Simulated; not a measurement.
# S8Sc4Tl2, r2SCAN: a self-consistent calculation at fixed positions

Program: an electronic-structure code (development build), plane waves with its own PAW datasets. The cell is a known structure type with other elements put in, then strained and with its atoms displaced. It was generated, and needn't be a real material.

## Input

Lengths are in Å, energies in eV and positions fractional. Keys for the starting density, mixing and convergence are left out.

```yaml
crystal:
  lattice:
    - [-0.009395, 5.413273, 5.409793]
    - [5.291691, 0.022624, 5.377774]
    - [5.230938, 5.320501, 0.083377]
  atoms:
    - { symbol: S, position: [0.23473, 0.246409, 0.273232] }
    - { symbol: S, position: [0.26745, 0.747034, 0.721062] }
    - { symbol: S, position: [0.246861, 0.265884, 0.753726] }
    - { symbol: S, position: [0.752098, 0.258845, 0.740004] }
    - { symbol: S, position: [0.745916, 0.228719, 0.280636] }
    - { symbol: S, position: [0.758488, 0.712639, 0.760228] }
    - { symbol: S, position: [0.272526, 0.737333, 0.231348] }
    - { symbol: S, position: [0.72461, 0.714388, 0.330489] }
    - { symbol: Sc, position: [0.492921, 0.527564, 0.487758] }
    - { symbol: Sc, position: [0.016816, 0.479719, 0.499236] }
    - { symbol: Sc, position: [0.492804, 0.514002, 0.986194] }
    - { symbol: Sc, position: [0.488969, 0.02285, 0.491819] }
    - { symbol: Tl, position: [0.133103, 0.097183, 0.120441] }
    - { symbol: Tl, position: [0.869118, 0.894687, 0.87352] }
kpoints:
  mp_grid: { grid: [3, 3, 3], shift: [0.5, 0.0, 0.0] }
magnetization:
  spin_polarized: false
scf:
  occupations: { method: fermi_dirac }
  lower_state_search: "off"
hamiltonian:
  pseudopotentials: { kind: paw }
  xc: r2scan
basis:
  ecutwfc: 500
```

## Result

- Free energy: -38744.6552 eV per cell, -2767.4754 eV per atom (its zero depends on the PAW datasets)
- Energy extrapolated to zero smearing: -38744.5885 eV per cell
- Valence electrons: 118
- k-points at the start of the run: 14
- Spin: not polarised

Electrons near each atom are the smooth valence density's integral over a sphere (radii in Å: S 1.32, Sc 1.40, Tl 1.40). The spheres may overlap, only waves up to 11 Å⁻¹ are summed, and the values aren't ionic charges.

| Atom | Electrons |
|---|---|
| S 1 | 5.49 |
| S 2 | 5.52 |
| S 3 | 5.58 |
| S 4 | 5.57 |
| S 5 | 5.46 |
| S 6 | 5.43 |
| S 7 | 5.66 |
| S 8 | 5.53 |
| Sc 9 | 9.72 |
| Sc 10 | 9.59 |
| Sc 11 | 9.49 |
| Sc 12 | 9.51 |
| Tl 13 | 11.75 |
| Tl 14 | 11.53 |

Long-wave Fourier components of the smooth valence density, as its integral over the cell times exp(-iG·r), in electrons:

| h k l | d, Å | Re | Im |
|---|---|---|---|
| 1 0 0 | 6.198 | -5.13 | -2.38 |
| 1 1 1 | 6.184 | 5.52 | 0.47 |
| 0 1 0 | 6.151 | -3.72 | 0.18 |
| 0 0 1 | 6.057 | -7.30 | 0.63 |
| 1 0 1 | 5.354 | -0.97 | 0.51 |
| 1 1 0 | 5.351 | 2.39 | -4.10 |
| 0 1 1 | 5.266 | 3.00 | -0.50 |
| 2 1 1 | 3.826 | -16.8 | -1.23 |
| 1 -1 0 | 3.780 | 16.6 | 3.18 |
| 1 2 1 | 3.772 | -16.5 | -3.67 |
| 0 1 -1 | 3.745 | 17.1 | 2.64 |
| 1 0 -1 | 3.735 | 17.5 | -1.80 |
| 1 1 2 | 3.729 | -17.1 | -4.25 |
| 2 0 1 | 3.252 | -23.5 | 0.12 |

This state isn't known to be the ground state.
